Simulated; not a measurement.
# Ge6Co6Y2, PBE: a self-consistent calculation at fixed positions

Program: an electronic-structure code (development build), plane waves with its own PAW datasets. The cell is a known structure type with other elements put in, then strained and with its atoms displaced. It was generated, and needn't be a real material.

## Input

Lengths are in Å, energies in eV and positions fractional. Keys for the starting density, mixing and convergence are left out.

```yaml
crystal:
  lattice:
    - [-0.004343, 4.002639, 0.009579]
    - [3.997795, -0.004343, 0.011537]
    - [1.961062, 1.969538, -12.440159]
  atoms:
    - { symbol: Ge, position: [0.001073, 0.983987, 0.000947] }
    - { symbol: Co, position: [0.545516, 0.061837, 0.887473] }
    - { symbol: Co, position: [0.05222, 0.55579, 0.892804] }
    - { symbol: Co, position: [0.456614, 0.949779, 0.112818] }
    - { symbol: Co, position: [0.939818, 0.448627, 0.109185] }
    - { symbol: Ge, position: [0.761363, 0.256925, 0.499021] }
    - { symbol: Ge, position: [0.256803, 0.739882, 0.498304] }
    - { symbol: Ge, position: [0.09049, 0.118387, 0.784071] }
    - { symbol: Ge, position: [0.895155, 0.912254, 0.214553] }
    - { symbol: Co, position: [0.200566, 0.191739, 0.595978] }
    - { symbol: Co, position: [0.804437, 0.791542, 0.401766] }
    - { symbol: "Y", position: [0.34066, 0.358939, 0.305116] }
    - { symbol: "Y", position: [0.650136, 0.65402, 0.695189] }
    - { symbol: Ge, position: [0.508351, 0.477368, 0.004715] }
kpoints:
  mp_grid: { grid: [5, 5, 2], shift: [0.0, 0.5, 0.5] }
magnetization:
  spin_polarized: false
scf:
  occupations: { method: fermi_dirac }
  lower_state_search: "off"
hamiltonian:
  pseudopotentials: { kind: paw }
  xc: pbe
basis:
  ecutwfc: 420
```

## Result

- Free energy: -64229.7983 eV per cell, -4587.8427 eV per atom (its zero depends on the PAW datasets)
- Energy extrapolated to zero smearing: -64229.6307 eV per cell
- Valence electrons: 208
- k-points at the start of the run: 25
- Spin: not polarised

Electrons near each atom are the smooth valence density's integral over a sphere (radii in Å: Ge 1.40, Co 1.39, Y 1.40). The spheres may overlap, only waves up to 11 Å⁻¹ are summed, and the values aren't ionic charges.

| Atom | Electrons |
|---|---|
| Ge 1 | 13.58 |
| Co 2 | 16.99 |
| Co 3 | 17.03 |
| Co 4 | 17.07 |
| Co 5 | 17.10 |
| Ge 6 | 13.30 |
| Ge 7 | 13.29 |
| Ge 8 | 13.39 |
| Ge 9 | 13.45 |
| Co 10 | 17.12 |
| Co 11 | 17.12 |
| Y 12 | 8.92 |
| Y 13 | 8.91 |
| Ge 14 | 13.44 |

Long-wave Fourier components of the smooth valence density, as its integral over the cell times exp(-iG·r), in electrons:

| h k l | d, Å | Re | Im |
|---|---|---|---|
| 0 0 1 | 12.450 | 22.7 | -1.06 |
| 0 0 2 | 6.225 | 35.9 | -0.58 |
| 0 0 3 | 4.150 | -22.3 | -1.54 |
| 1 0 0 | 3.955 | 19.2 | 1.80 |
| 0 1 0 | 3.951 | 16.8 | -1.98 |
| 1 0 1 | 3.949 | 17.0 | 2.01 |
| 0 1 1 | 3.944 | 18.7 | -1.37 |
| 1 0 -1 | 3.612 | -19.5 | 1.33 |
| 0 1 -1 | 3.610 | -18.6 | -1.66 |
| 1 0 2 | 3.599 | -16.3 | 1.05 |
| 0 1 2 | 3.594 | -21.5 | -1.22 |
| 1 0 -2 | 3.127 | 5.12 | -1.70 |
| 0 1 -2 | 3.126 | 3.40 | 2.38 |
| 0 0 4 | 3.113 | -13.6 | -0.42 |

This state isn't known to be the ground state.
